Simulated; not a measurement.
# TmK3O8Ni2, a composed functional: a self-consistent calculation at fixed positions

Program: an electronic-structure code (development build), plane waves with its own PAW datasets. The cell is a known structure type with other elements put in, at an estimated volume. It was generated, and needn't be a real material.

## Input

Lengths are in Å, energies in eV and positions fractional. Keys for the starting density, mixing and convergence are left out.

```yaml
crystal:
  lattice:
    - [2.94723942, 5.10476718, 0.0]
    - [-2.94723942, 5.10476718, 0.0]
    - [0.0, 0.0, 7.62269664]
  atoms:
    - { symbol: Tm, position: [0.0, 0.0, 0.5] }
    - { symbol: K, position: [0.6667, 0.6666, 0.7033] }
    - { symbol: K, position: [0.3333, 0.3334, 0.2967] }
    - { symbol: O, position: [0.6667, 0.6666, 0.037] }
    - { symbol: O, position: [0.3333, 0.3334, 0.963] }
    - { symbol: O, position: [0.174, 0.652, 0.6712] }
    - { symbol: O, position: [0.174, 0.174, 0.6712] }
    - { symbol: O, position: [0.652, 0.174, 0.6712] }
    - { symbol: O, position: [0.826, 0.348, 0.3288] }
    - { symbol: O, position: [0.348, 0.826, 0.3288] }
    - { symbol: O, position: [0.826, 0.826, 0.3288] }
    - { symbol: Ni, position: [0.6667, 0.6666, 0.2515] }
    - { symbol: Ni, position: [0.3333, 0.3334, 0.7485] }
    - { symbol: K, position: [0.0, 0.0, 0.0] }
kpoints:
  mp_grid: { grid: [4, 4, 3], shift: [0.0, 0.0, 0.5] }
magnetization:
  spin_polarized: false
scf:
  occupations: { method: fermi_dirac, width: 0.0736 }
  lower_state_search: "off"
hamiltonian:
  pseudopotentials: { kind: paw }
  xc:
    exchange: { pbe: { weight: 1.0, kappa: 0.617, mu: 0.1442 } }
    correlation: { pbe: { weight: 1.0, beta: 0.0597 } }
basis:
  ecutwfc: 420
```

## Result

- Free energy: -33471.1284 eV per cell, -2390.7949 eV per atom (its zero depends on the PAW datasets)
- Energy extrapolated to zero smearing: -33470.9747 eV per cell
- Valence electrons: 134
- k-points at the start of the run: 17
- Spin: not polarised

Electrons near each atom are the smooth valence density's integral over a sphere (radii in Å: Tm 1.40, K 1.40, O 0.95, Ni 1.38). The spheres may overlap, only waves up to 11 Å⁻¹ are summed, and the values aren't ionic charges.

| Atom | Electrons |
|---|---|
| Tm 1 | 21.11 |
| K 2 | 7.83 |
| K 3 | 7.83 |
| O 4 | 5.58 |
| O 5 | 5.58 |
| O 6 | 5.61 |
| O 7 | 5.61 |
| O 8 | 5.61 |
| O 9 | 5.61 |
| O 10 | 5.61 |
| O 11 | 5.61 |
| Ni 12 | 19.84 |
| Ni 13 | 19.84 |
| K 14 | 7.77 |

Long-wave Fourier components of the smooth valence density, as its integral over the cell times exp(-iG·r), in electrons:

| h k l | d, Å | Re | Im |
|---|---|---|---|
| 0 0 1 | 7.623 | -23.5 | 0.00 |
| 0 1 0 | 5.105 | 1.87 | 0.00 |
| 1 1 0 | 5.105 | 1.91 | 0.00 |
| 1 0 0 | 5.105 | 1.91 | 0.00 |
| 0 1 1 | 4.242 | 9.69 | 0.00 |
| 0 1 -1 | 4.242 | -43.2 | 0.00 |
| 1 1 1 | 4.242 | -43.2 | 0.00 |
| 1 1 -1 | 4.242 | 9.70 | 0.00 |
| 1 0 1 | 4.242 | 9.70 | 0.00 |
| 1 0 -1 | 4.242 | -43.2 | 0.00 |
| 0 0 2 | 3.811 | -23.3 | 0.00 |
| 0 1 2 | 3.054 | 33.7 | 0.00 |
| 0 1 -2 | 3.054 | 32.1 | 0.00 |
| 1 0 2 | 3.054 | 33.7 | 0.00 |

This state isn't known to be the ground state.
